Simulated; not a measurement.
# Sb2Cd2Br2S4, a composed functional: a self-consistent calculation at fixed positions

Program: an electronic-structure code (development build), plane waves with its own PAW datasets. The cell is a slab in vacuum. It was generated, and needn't be a real material.

## Input

Lengths are in Å, energies in eV and positions fractional. Keys for the starting density, mixing and convergence are left out.

```yaml
crystal:
  lattice:
    - [3.907357, 0.0, 0.0]
    - [0.040428, -9.633175, 0.0]
    - [0.0, 0.0, 13.558399]
  atoms:
    - { symbol: Sb, position: [0.133494, 0.310386, 0.109076] }
    - { symbol: Sb, position: [0.692157, 0.701329, 0.036498] }
    - { symbol: Cd, position: [0.64844, 0.006064, 0.286267] }
    - { symbol: Cd, position: [0.672604, 0.539823, 0.313705] }
    - { symbol: Br, position: [0.090214, 0.914042, 0.1579] }
    - { symbol: Br, position: [0.14945, 0.091383, 0.438437] }
    - { symbol: S, position: [0.166495, 0.577698, 0.163219] }
    - { symbol: S, position: [0.203192, 0.463365, 0.452696] }
    - { symbol: S, position: [0.647559, 0.261315, 0.211183] }
    - { symbol: S, position: [0.687712, 0.734779, 0.383177] }
kpoints:
  mp_grid: { grid: [5, 2, 1], shift: [0.5, 0.5, 0.0] }
magnetization:
  spin_polarized: false
scf:
  occupations: { method: fermi_dirac }
  lower_state_search: "off"
hamiltonian:
  pseudopotentials: { kind: paw }
  xc: { exchange: { b88: 0.59, slater: 0.41 }, correlation: lyp }
basis:
  ecutwfc: 420
```

## Result

- Free energy: -38195.2927 eV per cell, -3819.5293 eV per atom (its zero depends on the PAW datasets)
- Energy extrapolated to zero smearing: -38195.1294 eV per cell
- Valence electrons: 108
- k-points at the start of the run: 5
- Spin: not polarised

Electrons near each atom are the smooth valence density's integral over a sphere (radii in Å: Sb 1.40, Cd 1.40, Br 1.40, S 1.32). The spheres may overlap, only waves up to 11 Å⁻¹ are summed, and the values aren't ionic charges.

| Atom | Electrons |
|---|---|
| Sb 1 | 13.04 |
| Sb 2 | 12.81 |
| Cd 3 | 18.58 |
| Cd 4 | 18.94 |
| Br 5 | 6.05 |
| Br 6 | 5.91 |
| S 7 | 5.13 |
| S 8 | 4.86 |
| S 9 | 5.35 |
| S 10 | 5.26 |

Long-wave Fourier components of the smooth valence density, as the integral over the cell of the density times exp(-iG·r), in electrons:

| h k l | d, Å | Re | Im |
|---|---|---|---|
| 0 0 1 | 13.558 | 5.05 | -73.5 |
| 0 1 0 | 9.633 | -9.13 | 5.55 |
| 0 1 1 | 7.853 | -3.96 | 5.69 |
| 0 1 -1 | 7.853 | -4.31 | 0.85 |
| 0 0 2 | 6.779 | -14.7 | 2.17 |
| 0 1 2 | 5.544 | -16.8 | 6.72 |
| 0 1 -2 | 5.544 | 0.12 | 3.98 |
| 0 2 0 | 4.817 | 15.4 | -10.1 |
| 0 2 1 | 4.539 | -31.1 | -14.2 |
| 0 2 -1 | 4.539 | -20.1 | 27.3 |
| 0 0 3 | 4.519 | 15.6 | -7.64 |
| 0 1 3 | 4.092 | -4.35 | 29.7 |
| 0 1 -3 | 4.092 | -4.72 | 6.75 |
| 0 2 2 | 3.926 | -13.9 | 25.7 |

This state isn't known to be the ground state.
